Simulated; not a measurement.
# NW, BLYP with spin-orbit coupling: a self-consistent calculation at fixed positions

Program: an electronic-structure code (development build), plane waves with its own PAW datasets. The cell matches entry 1539264 of the Crystallography Open Database, at 0.972 times its volume per atom.

## Input

Lengths are in Å, energies in eV and positions fractional. Keys for the starting density, mixing and convergence are left out.

```yaml
crystal:
  lattice:
    - [1.431135, 2.478795, 0.0]
    - [-1.431135, 2.478795, 0.0]
    - [0.0, 0.0, 2.802846]
  atoms:
    - { symbol: "N", position: [0.0, 0.0, 0.0] }
    - { symbol: W, position: [0.3333, 0.3334, 0.5] }
kpoints:
  mp_grid: { grid: [7, 7, 6], shift: [0.0, 0.0, 0.5] }
magnetization:
  noncollinear: true
  spin_orbit: true
scf:
  occupations: { method: fermi_dirac }
hamiltonian:
  pseudopotentials: { kind: paw_fr }
  xc: blyp
basis:
  ecutwfc: 420
```

## Result

- Free energy: -10819.1669 eV per cell, -5409.5835 eV per atom (its zero depends on the PAW datasets)
- Energy extrapolated to zero smearing: -10819.1510 eV per cell
- Valence electrons: 19
- k-points at the start of the run: 48
- Spin: spinor wavefunctions, with every site's spin moment under 0.01 μB

Electrons near each atom are the smooth valence density's integral over a sphere (radii in Å: N 1.02, W 1.40). The spheres may overlap, only waves up to 11 Å⁻¹ are summed, and the values aren't ionic charges.

| Atom | Electrons |
|---|---|
| N 1 | 5.17 |
| W 2 | 13.07 |

Long-wave Fourier components of the smooth valence density, as its integral over the cell times exp(-iG·r), in electrons:

| h k l | d, Å | Re | Im |
|---|---|---|---|
| 0 0 1 | 2.803 | -3.69 | 0.00 |
| 0 1 0 | 2.479 | -0.04 | -4.91 |
| 1 0 0 | 2.479 | -0.04 | -4.91 |
| 1 1 0 | 2.479 | -0.04 | 4.91 |
| 0 1 1 | 1.857 | 3.54 | 2.86 |
| 0 1 -1 | 1.857 | 3.54 | 2.86 |
| 1 0 1 | 1.857 | 3.54 | 2.86 |
| 1 0 -1 | 1.857 | 3.54 | 2.86 |
| 1 1 1 | 1.857 | 3.54 | -2.86 |
| 1 1 -1 | 1.857 | 3.54 | -2.86 |
| 1 2 0 | 1.431 | 2.45 | 0.00 |
| 1 -1 0 | 1.431 | 2.45 | 0.00 |
| 2 1 0 | 1.431 | 2.45 | 0.00 |
| 0 0 2 | 1.401 | 2.39 | 0.00 |

This state isn't known to be the ground state.
